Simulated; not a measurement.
# S3Rb, a composed functional: a self-consistent calculation at fixed positions

Program: an electronic-structure code (development build), plane waves with its own PAW datasets. The cell is a known structure type with other elements put in, then strained and with its atoms displaced. It was generated, and needn't be a real material.

## Input

Lengths are in Å, energies in eV and positions fractional. Keys for the starting density, mixing and convergence are left out.

```yaml
crystal:
  lattice:
    - [1.969732, 3.386156, 0.022771]
    - [-1.947676, 3.373421, 0.002822]
    - [0.029888, -2.22561, 7.363169]
  atoms:
    - { symbol: S, position: [0.274571, 0.205182, 0.676829] }
    - { symbol: S, position: [0.747788, 0.723041, 0.264485] }
    - { symbol: S, position: [0.460601, 0.55852, 0.514927] }
    - { symbol: Rb, position: [0.048144, 0.950581, 0.984507] }
kpoints:
  mp_grid: { grid: [3, 4, 2], shift: [0, 0, 0] }
magnetization:
  spin_polarized: false
scf:
  occupations: { method: gaussian, width: 0.1982 }
hamiltonian:
  pseudopotentials: { kind: paw }
  xc: { exchange: pbesol, correlation: pbesol, exx: { coeff: 0.147 } }
basis:
  ecutwfc: 420
```

## Result

The hybrid ran on the mesh above. Its free energy and density were then corrected to a 5×5×3 mesh, by adding the change that a PBEsol run showed between the two meshes.

- Free energy: -5890.2475 eV per cell, -1472.5619 eV per atom (its zero depends on the PAW datasets)
- Valence electrons: 27
- k-points at the start of the run: 14
- Spin: not polarised

Electrons near each atom are the smooth valence density's integral over a sphere (radii in Å: S 1.32, Rb 1.40). The spheres may overlap, only waves up to 11 Å⁻¹ are summed, and the values aren't ionic charges.

| Atom | Electrons |
|---|---|
| S 1 | 5.14 |
| S 2 | 5.05 |
| S 3 | 4.86 |
| Rb 4 | 7.52 |

Long-wave Fourier components of the smooth valence density, as its integral over the cell times exp(-iG·r), in electrons:

| h k l | d, Å | Re | Im |
|---|---|---|---|
| 0 0 1 | 7.371 | -0.34 | 0.57 |
| 0 0 2 | 3.686 | 2.67 | -1.70 |
| 1 0 0 | 3.366 | 1.24 | -1.96 |
| 0 1 0 | 3.338 | 2.16 | 2.49 |
| 1 1 -1 | 3.337 | 3.64 | -0.45 |
| 1 1 0 | 3.239 | 1.54 | -1.20 |
| 1 0 -1 | 3.237 | 1.51 | 0.49 |
| 0 1 -1 | 3.237 | 1.45 | -0.03 |
| 1 0 1 | 2.912 | 10.9 | 0.05 |
| 0 1 1 | 2.877 | 9.79 | 2.40 |
| 1 1 -2 | 2.874 | 10.1 | -1.41 |
| 1 1 1 | 2.695 | 2.51 | 1.15 |
| 0 1 -2 | 2.692 | 3.48 | 0.46 |
| 1 0 -2 | 2.679 | 3.51 | -3.54 |

This state isn't known to be the ground state.
